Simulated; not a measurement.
# Ta6Au2, r2SCAN: a self-consistent calculation at fixed positions

Program: an electronic-structure code (development build), plane waves with its own PAW datasets. The cell is strained, with displaced atoms. It was generated, and needn't be a real material.

## Input

Lengths are in Å, energies in eV and positions fractional. Keys for the starting density, mixing and convergence are left out.

```yaml
crystal:
  lattice:
    - [5.148225, 0.024031, 0.016325]
    - [0.024031, 5.103856, -0.008812]
    - [0.016325, -0.008812, 5.149378]
  atoms:
    - { symbol: Ta, position: [0.251158, 0.004879, 0.496017] }
    - { symbol: Ta, position: [0.501735, 0.755056, 0.996893] }
    - { symbol: Ta, position: [0.75519, 0.991036, 0.517046] }
    - { symbol: Ta, position: [0.500315, 0.255161, 0.988114] }
    - { symbol: Ta, position: [0.00077, 0.499291, 0.752314] }
    - { symbol: Ta, position: [0.011581, 0.498963, 0.250361] }
    - { symbol: Au, position: [0.995006, 0.999716, 0.006384] }
    - { symbol: Au, position: [0.50873, 0.493395, 0.511082] }
kpoints:
  mp_grid: { grid: [4, 4, 4], shift: [0.5, 0.0, 0.0] }
magnetization:
  spin_polarized: false
scf:
  occupations: { method: cold, width: 0.0247 }
  lower_state_search: "off"
hamiltonian:
  pseudopotentials: { kind: paw }
  xc: r2scan
basis:
  ecutwfc: 500
```

## Result

- Free energy: -85993.0954 eV per cell, -10749.1369 eV per atom (its zero depends on the PAW datasets)
- Energy extrapolated to zero smearing: -85993.0958 eV per cell
- Valence electrons: 116
- k-points at the start of the run: 32
- Spin: not polarised

Electrons near each atom are the smooth valence density's integral over a sphere (radii in Å: Ta 1.40, Au 1.40). The spheres may overlap, only waves up to 11 Å⁻¹ are summed, and the values aren't ionic charges.

| Atom | Electrons |
|---|---|
| Ta 1 | 11.41 |
| Ta 2 | 11.43 |
| Ta 3 | 11.43 |
| Ta 4 | 11.45 |
| Ta 5 | 11.43 |
| Ta 6 | 11.40 |
| Au 7 | 18.27 |
| Au 8 | 18.26 |

Long-wave Fourier components of the smooth valence density, as its integral over the cell times exp(-iG·r), in electrons:

| h k l | d, Å | Re | Im |
|---|---|---|---|
| 0 0 1 | 5.149 | 0.18 | 2.27 |
| 1 0 0 | 5.148 | 0.25 | 0.70 |
| 0 1 0 | 5.104 | -0.02 | -0.48 |
| 1 0 1 | 3.652 | 9.10 | -2.36 |
| 1 1 0 | 3.642 | 10.3 | 0.81 |
| 0 1 -1 | 3.631 | 10.4 | 1.24 |
| 1 0 -1 | 3.629 | 12.4 | 2.02 |
| 0 1 1 | 3.619 | 11.2 | -0.44 |
| 1 -1 0 | 3.607 | 11.8 | -0.21 |
| 1 1 1 | 2.976 | -0.50 | 0.88 |
| 1 1 -1 | 2.970 | 1.06 | 0.24 |
| 1 -1 1 | 2.964 | -0.64 | 1.93 |
| 1 -1 -1 | 2.945 | -0.73 | 1.14 |
| 0 0 2 | 2.575 | 30.7 | -1.88 |

This state isn't known to be the ground state.
